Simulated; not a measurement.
# Pb4Y4Li4, PBE: a self-consistent calculation at fixed positions

Program: an electronic-structure code (development build), plane waves with its own PAW datasets. The cell is a known structure type with other elements put in, then strained and with its atoms displaced. It was generated, and needn't be a real material.

## Input

Lengths are in Å, energies in eV and positions fractional. Keys for the starting density, mixing and convergence are left out.

```yaml
crystal:
  lattice:
    - [7.802755, 0.136617, 0.035602]
    - [0.083313, 4.857857, 0.057276]
    - [0.040753, 0.107509, 9.044899]
  atoms:
    - { symbol: Pb, position: [0.261816, 0.265325, 0.373137] }
    - { symbol: Pb, position: [0.242194, 0.768881, 0.896644] }
    - { symbol: Pb, position: [0.790607, 0.246366, 0.100897] }
    - { symbol: Pb, position: [0.713988, 0.764984, 0.593926] }
    - { symbol: "Y", position: [0.019877, 0.24386, 0.694972] }
    - { symbol: "Y", position: [0.468873, 0.729863, 0.179906] }
    - { symbol: "Y", position: [0.495086, 0.249238, 0.84171] }
    - { symbol: "Y", position: [0.974353, 0.74503, 0.312139] }
    - { symbol: Li, position: [0.149484, 0.292818, 0.097211] }
    - { symbol: Li, position: [0.351993, 0.733191, 0.580217] }
    - { symbol: Li, position: [0.657786, 0.224702, 0.427311] }
    - { symbol: Li, position: [0.866551, 0.769149, 0.949712] }
kpoints:
  mp_grid: { grid: [3, 4, 2], shift: [0.5, 0.0, 0.0] }
magnetization:
  spin_polarized: false
scf:
  occupations: { method: fermi_dirac }
  lower_state_search: "off"
hamiltonian:
  pseudopotentials: { kind: paw }
  xc: pbe
basis:
  ecutwfc: 420
```

## Result

- Free energy: -63843.7121 eV per cell, -5320.3093 eV per atom (its zero depends on the PAW datasets)
- Energy extrapolated to zero smearing: -63843.6373 eV per cell
- Valence electrons: 112
- k-points at the start of the run: 14
- Spin: not polarised

Electrons near each atom are the smooth valence density's integral over a sphere (radii in Å: Pb 1.40, Y 1.40, Li 1.40). The spheres may overlap, only waves up to 11 Å⁻¹ are summed, and the values aren't ionic charges.

| Atom | Electrons |
|---|---|
| Pb 1 | 12.14 |
| Pb 2 | 12.18 |
| Pb 3 | 12.14 |
| Pb 4 | 12.10 |
| Y 5 | 8.65 |
| Y 6 | 8.71 |
| Y 7 | 8.71 |
| Y 8 | 8.71 |
| Li 9 | 2.72 |
| Li 10 | 2.55 |
| Li 11 | 2.59 |
| Li 12 | 2.61 |

Long-wave Fourier components of the smooth valence density, as its integral over the cell times exp(-iG·r), in electrons:

| h k l | d, Å | Re | Im |
|---|---|---|---|
| 0 0 1 | 9.043 | 3.42 | -3.04 |
| 1 0 0 | 7.799 | 0.32 | -2.55 |
| 1 0 1 | 5.931 | -3.29 | -4.69 |
| 1 0 -1 | 5.881 | -3.69 | -0.43 |
| 0 1 0 | 4.855 | 0.38 | -0.04 |
| 0 0 2 | 4.521 | -3.84 | 1.52 |
| 0 1 1 | 4.320 | -2.74 | 1.02 |
| 0 1 -1 | 4.236 | 3.37 | -5.55 |
| 1 1 0 | 4.187 | -0.03 | -1.09 |
| 1 -1 0 | 4.059 | 1.29 | 5.34 |
| 1 0 2 | 3.926 | 25.9 | 4.25 |
| 2 0 0 | 3.900 | -12.4 | 4.58 |
| 1 0 -2 | 3.897 | -31.1 | 7.00 |
| 1 1 1 | 3.836 | 26.7 | 0.00 |

This state isn't known to be the ground state.
